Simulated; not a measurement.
# LuSi2Au2, a composed functional: a self-consistent calculation at fixed positions

Program: an electronic-structure code (development build), plane waves with its own PAW datasets. The cell is a known structure type with other elements put in, at an estimated volume. It was generated, and needn't be a real material.

## Input

Lengths are in Å, energies in eV and positions fractional. Keys for the starting density, mixing and convergence are left out.

```yaml
crystal:
  lattice:
    - [0.0, 4.197784, 0.0]
    - [4.197784, 0.0, 0.0]
    - [2.098892, 2.098892, -4.970418]
  atoms:
    - { symbol: Lu, position: [0.0, 0.0, 0.0] }
    - { symbol: Si, position: [0.39, 0.39, 0.22] }
    - { symbol: Si, position: [0.61, 0.61, 0.78] }
    - { symbol: Au, position: [0.75, 0.25, 0.5] }
    - { symbol: Au, position: [0.25, 0.75, 0.5] }
kpoints:
  mp_grid: { grid: [3, 3, 3], shift: [0, 0, 0] }
magnetization:
  spin_polarized: false
scf:
  occupations: { method: cold, width: 0.0158 }
hamiltonian:
  pseudopotentials: { kind: paw }
  xc: { preset: r2scan0, exx: 0.324 }
basis:
  ecutwfc: 500
```

## Result

The hybrid ran on the mesh above. Its free energy and density were then corrected to a 5×5×4 mesh, by adding the change that an r2SCAN run showed between the two meshes.

- Free energy: -42337.2967 eV per cell, -8467.4593 eV per atom (its zero depends on the PAW datasets)
- Valence electrons: 71
- k-points at the start of the run: 6
- Spin: not polarised

Electrons near each atom are the smooth valence density's integral over a sphere (radii in Å: Lu 1.40, Si 1.40, Au 1.40). The spheres may overlap, only waves up to 11 Å⁻¹ are summed, and the values aren't ionic charges.

| Atom | Electrons |
|---|---|
| Lu 1 | 22.70 |
| Si 2 | 3.80 |
| Si 3 | 3.80 |
| Au 4 | 18.18 |
| Au 5 | 18.18 |

Long-wave Fourier components of the smooth valence density, as its integral over the cell times exp(-iG·r), in electrons:

| h k l | d, Å | Re | Im |
|---|---|---|---|
| 0 0 1 | 4.970 | -9.33 | 0.00 |
| 0 1 0 | 3.867 | 16.5 | 0.00 |
| 0 1 1 | 3.867 | 16.5 | 0.00 |
| 1 0 0 | 3.867 | 16.5 | 0.00 |
| 1 0 1 | 3.867 | 16.5 | 0.00 |
| 1 1 1 | 2.968 | -4.23 | 0.00 |
| 1 -1 0 | 2.968 | -4.24 | 0.00 |
| 0 1 2 | 2.601 | 16.1 | 0.00 |
| 0 1 -1 | 2.601 | 16.1 | 0.00 |
| 1 0 2 | 2.601 | 16.1 | 0.00 |
| 1 0 -1 | 2.601 | 16.1 | 0.00 |
| 1 1 0 | 2.548 | 35.5 | 0.00 |
| 1 1 2 | 2.548 | 35.5 | 0.00 |
| 1 -1 1 | 2.548 | 35.5 | 0.00 |

This state isn't known to be the ground state.
